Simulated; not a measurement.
# Al2Na2H8, a composed functional: a self-consistent calculation at fixed positions

Program: an electronic-structure code (development build), plane waves with its own PAW datasets. The cell is a crystal's, with a point defect. It was generated, and needn't be a real material.

## Input

Lengths are in Å, energies in eV and positions fractional. Keys for the starting density, mixing and convergence are left out.

```yaml
crystal:
  lattice:
    - [0.065883, 5.137842, 0.028721]
    - [4.957806, 0.065883, -0.140104]
    - [2.670141, 2.569412, -5.791487]
  atoms:
    - { symbol: Al, position: [0.501622, 0.500352, 0.002851] }
    - { symbol: Na, position: [0.236973, 0.731547, 0.506324] }
    - { symbol: H, position: [0.312391, 0.904421, 0.653827] }
    - { symbol: H, position: [0.661513, 0.285783, 0.156403] }
    - { symbol: H, position: [0.039649, 0.439528, 0.658974] }
    - { symbol: H, position: [0.201128, 0.551515, 0.149539] }
    - { symbol: H, position: [0.446207, 0.353676, 0.846085] }
    - { symbol: H, position: [0.09305, 0.956342, 0.353882] }
    - { symbol: H, position: [0.694803, 0.804553, 0.84985] }
    - { symbol: H, position: [0.553152, 0.686664, 0.354233] }
    - { symbol: Al, position: [0.008071, 0.003412, 0.995316] }
    - { symbol: Na, position: [0.758269, 0.239694, 0.490373] }
kpoints:
  mp_grid: { grid: [4, 4, 3], shift: [0.5, 0.5, 0.0] }
magnetization:
  spin_polarized: false
scf:
  occupations: { method: fermi_dirac, width: 0.0576 }
  lower_state_search: "off"
hamiltonian:
  pseudopotentials: { kind: paw }
  xc: { exchange: r2scan, correlation: pbe }
basis:
  ecutwfc: 500
```

## Result

- Free energy: -4179.8997 eV per cell, -348.3250 eV per atom (its zero depends on the PAW datasets)
- Energy extrapolated to zero smearing: -4179.8984 eV per cell
- Valence electrons: 32
- k-points at the start of the run: 24
- Spin: not polarised

Electrons near each atom are the smooth valence density's integral over a sphere (radii in Å: Al 1.40, Na 1.40, H 0.66). The spheres may overlap, only waves up to 11 Å⁻¹ are summed, and the values aren't ionic charges.

| Atom | Electrons |
|---|---|
| Al 1 | 2.56 |
| Na 2 | 9.08 |
| H 3 | 0.60 |
| H 4 | 0.70 |
| H 5 | 0.62 |
| H 6 | 0.71 |
| H 7 | 0.69 |
| H 8 | 0.62 |
| H 9 | 0.73 |
| H 10 | 0.61 |
| Al 11 | 1.24 |
| Na 12 | 8.19 |

Long-wave Fourier components of the smooth valence density, as the integral over the cell of the density times exp(-iG·r), in electrons:

| h k l | d, Å | Re | Im |
|---|---|---|---|
| 0 0 1 | 5.729 | -12.6 | -0.08 |
| 1 0 0 | 4.709 | -0.11 | -0.88 |
| 1 0 1 | 4.665 | -1.18 | 0.78 |
| 0 1 1 | 4.640 | -1.49 | -0.91 |
| 0 1 0 | 4.455 | -1.39 | 0.80 |
| 1 1 1 | 3.613 | -12.5 | -1.80 |
| 1 -1 0 | 3.518 | -12.6 | 1.22 |
| 0 1 2 | 3.109 | -0.33 | 1.16 |
| 1 1 2 | 3.101 | 14.6 | 1.86 |
| 1 0 -1 | 3.083 | -2.91 | 0.92 |
| 1 -1 -1 | 3.065 | 14.3 | -0.89 |
| 1 0 2 | 3.047 | -1.78 | -0.93 |
| 1 1 0 | 3.012 | 14.3 | 1.10 |
| 0 1 -1 | 2.945 | -0.31 | -0.81 |

This state isn't known to be the ground state.
